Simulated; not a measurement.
# O4PbBa2, r2SCAN: a self-consistent calculation at fixed positions

Program: an electronic-structure code (development build), plane waves with its own PAW datasets. The cell matches entry 2020363 of the Crystallography Open Database, at 1.017 times its volume per atom.

## Input

Lengths are in Å, energies in eV and positions fractional. Keys for the starting density, mixing and convergence are left out.

```yaml
crystal:
  lattice:
    - [-2.1600775, 2.1600775, 6.6506657]
    - [2.1600775, -2.1600775, 6.6506657]
    - [2.1600775, 2.1600775, -6.6506657]
  atoms:
    - { symbol: O, position: [0.5, 0.0, 0.5] }
    - { symbol: O, position: [0.0, 0.5, 0.5] }
    - { symbol: Pb, position: [0.0, 0.0, 0.0] }
    - { symbol: Ba, position: [0.3554, 0.3554, 0.0] }
    - { symbol: Ba, position: [0.6446, 0.6446, 0.0] }
    - { symbol: O, position: [0.1619, 0.1619, 0.0] }
    - { symbol: O, position: [0.8381, 0.8381, 0.0] }
kpoints:
  mp_grid: { grid: [5, 5, 6], shift: [0.5, 0.5, 0.5] }
magnetization:
  spin_polarized: false
scf:
  occupations: { method: fermi_dirac }
  lower_state_search: "off"
hamiltonian:
  pseudopotentials: { kind: paw }
  xc: r2scan
basis:
  ecutwfc: 500
```

## Result

- Free energy: -26129.2251 eV per cell, -3732.7464 eV per atom (its zero depends on the PAW datasets)
- Energy extrapolated to zero smearing: -26129.2251 eV per cell
- Valence electrons: 58
- k-points at the start of the run: 45
- Spin: not polarised

Electrons near each atom are the smooth valence density's integral over a sphere (radii in Å: O 0.95, Pb 1.40, Ba 1.40). The spheres may overlap, only waves up to 11 Å⁻¹ are summed, and the values aren't ionic charges.

| Atom | Electrons |
|---|---|
| O 1 | 5.71 |
| O 2 | 5.71 |
| Pb 3 | 12.25 |
| Ba 4 | 7.36 |
| Ba 5 | 7.36 |
| O 6 | 5.62 |
| O 7 | 5.62 |

Long-wave Fourier components of the smooth valence density, as its integral over the cell times exp(-iG·r), in electrons:

| h k l | d, Å | Re | Im |
|---|---|---|---|
| 1 1 -1 | 6.651 | 14.6 | 0.00 |
| 0 1 0 | 4.109 | 8.52 | 0.00 |
| 0 1 -1 | 4.109 | 8.52 | 0.00 |
| 1 0 0 | 4.109 | 8.52 | 0.00 |
| 1 0 -1 | 4.109 | 8.52 | 0.00 |
| 2 2 -2 | 3.325 | 4.71 | 0.00 |
| 1 2 -2 | 3.094 | 4.93 | 0.00 |
| 1 2 -1 | 3.094 | 4.93 | 0.00 |
| 2 1 -2 | 3.094 | 4.93 | 0.00 |
| 2 1 -1 | 3.094 | 4.93 | 0.00 |
| 0 0 1 | 3.055 | 14.7 | 0.00 |
| 1 -1 0 | 3.055 | 14.7 | 0.00 |
| 0 2 -1 | 2.776 | -7.16 | 0.00 |
| 1 1 0 | 2.776 | -7.16 | 0.00 |

This state isn't known to be the ground state.
